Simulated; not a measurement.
# F4Hg2Cs4Si4Y4Au4, a composed functional: a self-consistent calculation at fixed positions

Program: an electronic-structure code (development build), plane waves with its own PAW datasets. The cell is a stack of two films. It was generated, and needn't be a real material.

## Input

Lengths are in Å, energies in eV and positions fractional. Keys for the starting density, mixing and convergence are left out.

```yaml
crystal:
  lattice:
    - [7.875738, -0.017869, 0.017764]
    - [0.60721, 4.300414, -0.005012]
    - [0.038584, -0.02534, 16.99001]
  atoms:
    - { symbol: F, position: [0.626629, 0.540715, 0.228608] }
    - { symbol: F, position: [0.797511, 0.48112, 0.493133] }
    - { symbol: F, position: [0.12379, 0.306521, 0.163506] }
    - { symbol: F, position: [0.30875, 0.21731, 0.412466] }
    - { symbol: Hg, position: [0.873581, 0.464634, 0.195742] }
    - { symbol: Hg, position: [0.041639, 0.401945, 0.453104] }
    - { symbol: Cs, position: [0.07186, 0.832454, 0.028134] }
    - { symbol: Cs, position: [0.232523, 0.738301, 0.283014] }
    - { symbol: Cs, position: [0.50823, 0.132173, 0.115598] }
    - { symbol: Cs, position: [0.681853, 0.990718, 0.358772] }
    - { symbol: Si, position: [0.871022, 0.914814, 0.71824] }
    - { symbol: Si, position: [0.871941, 0.429547, 0.919996] }
    - { symbol: Si, position: [0.365583, 0.41223, 0.65163] }
    - { symbol: Si, position: [0.368461, 0.886328, 0.868241] }
    - { symbol: "Y", position: [0.088353, 0.90723, 0.575558] }
    - { symbol: "Y", position: [0.107885, 0.408841, 0.791257] }
    - { symbol: "Y", position: [0.609762, 0.870646, 0.584099] }
    - { symbol: "Y", position: [0.602733, 0.407352, 0.792141] }
    - { symbol: Au, position: [0.335352, 0.912324, 0.722019] }
    - { symbol: Au, position: [0.340913, 0.39781, 0.932113] }
    - { symbol: Au, position: [0.831083, 0.447303, 0.644622] }
    - { symbol: Au, position: [0.841961, 0.905712, 0.861864] }
kpoints:
  mp_grid: { grid: [3, 4, 1], shift: [0.5, 0.0, 0.0] }
magnetization:
  spin_polarized: false
scf:
  occupations: { method: fermi_dirac, width: 0.0132 }
  lower_state_search: "off"
hamiltonian:
  pseudopotentials: { kind: paw }
  xc: { exchange: { rpw86: 0.35, b88: 0.65 }, correlation: pbe }
basis:
  ecutwfc: 420
```

## Result

- Free energy: -124677.6328 eV per cell, -5667.1651 eV per atom (its zero depends on the PAW datasets)
- Energy extrapolated to zero smearing: -124677.6288 eV per cell
- Valence electrons: 240
- k-points at the start of the run: 7
- Spin: not polarised

Electrons near each atom are the smooth valence density's integral over a sphere (radii in Å: F 0.96, Hg 1.40, Cs 1.40, Si 1.40, Y 1.40, Au 1.40). The spheres may overlap, only waves up to 11 Å⁻¹ are summed, and the values aren't ionic charges.

| Atom | Electrons |
|---|---|
| F 1 | 6.74 |
| F 2 | 6.72 |
| F 3 | 6.71 |
| F 4 | 6.65 |
| Hg 5 | 18.79 |
| Hg 6 | 18.76 |
| Cs 7 | 6.75 |
| Cs 8 | 6.69 |
| Cs 9 | 6.69 |
| Cs 10 | 6.69 |
| Si 11 | 3.54 |
| Si 12 | 3.51 |
| Si 13 | 3.38 |
| Si 14 | 3.49 |
| Y 15 | 8.79 |
| Y 16 | 8.89 |
| Y 17 | 8.88 |
| Y 18 | 8.86 |
| Au 19 | 18.09 |
| Au 20 | 17.97 |
| Au 21 | 18.06 |
| Au 22 | 18.13 |

Long-wave Fourier components of the smooth valence density, as its integral over the cell times exp(-iG·r), in electrons:

| h k l | d, Å | Re | Im |
|---|---|---|---|
| 0 0 1 | 16.990 | -8.67 | 34.3 |
| 0 0 2 | 8.495 | -20.8 | 0.50 |
| 1 0 0 | 7.801 | 28.1 | 5.89 |
| 1 0 1 | 7.103 | -9.70 | -18.6 |
| 1 0 -1 | 7.076 | -17.3 | 0.05 |
| 1 0 2 | 5.760 | 26.9 | -15.2 |
| 1 0 -2 | 5.732 | -2.90 | -8.02 |
| 0 0 3 | 5.663 | -26.5 | 12.3 |
| 1 0 3 | 4.594 | -49.7 | -19.0 |
| 1 0 -3 | 4.572 | -1.40 | -19.9 |
| 0 1 0 | 4.302 | -33.4 | -13.7 |
| 0 0 4 | 4.247 | -8.84 | 40.0 |
| 0 1 -1 | 4.173 | 16.4 | -18.8 |
| 0 1 1 | 4.167 | -9.93 | 19.8 |

This state isn't known to be the ground state.
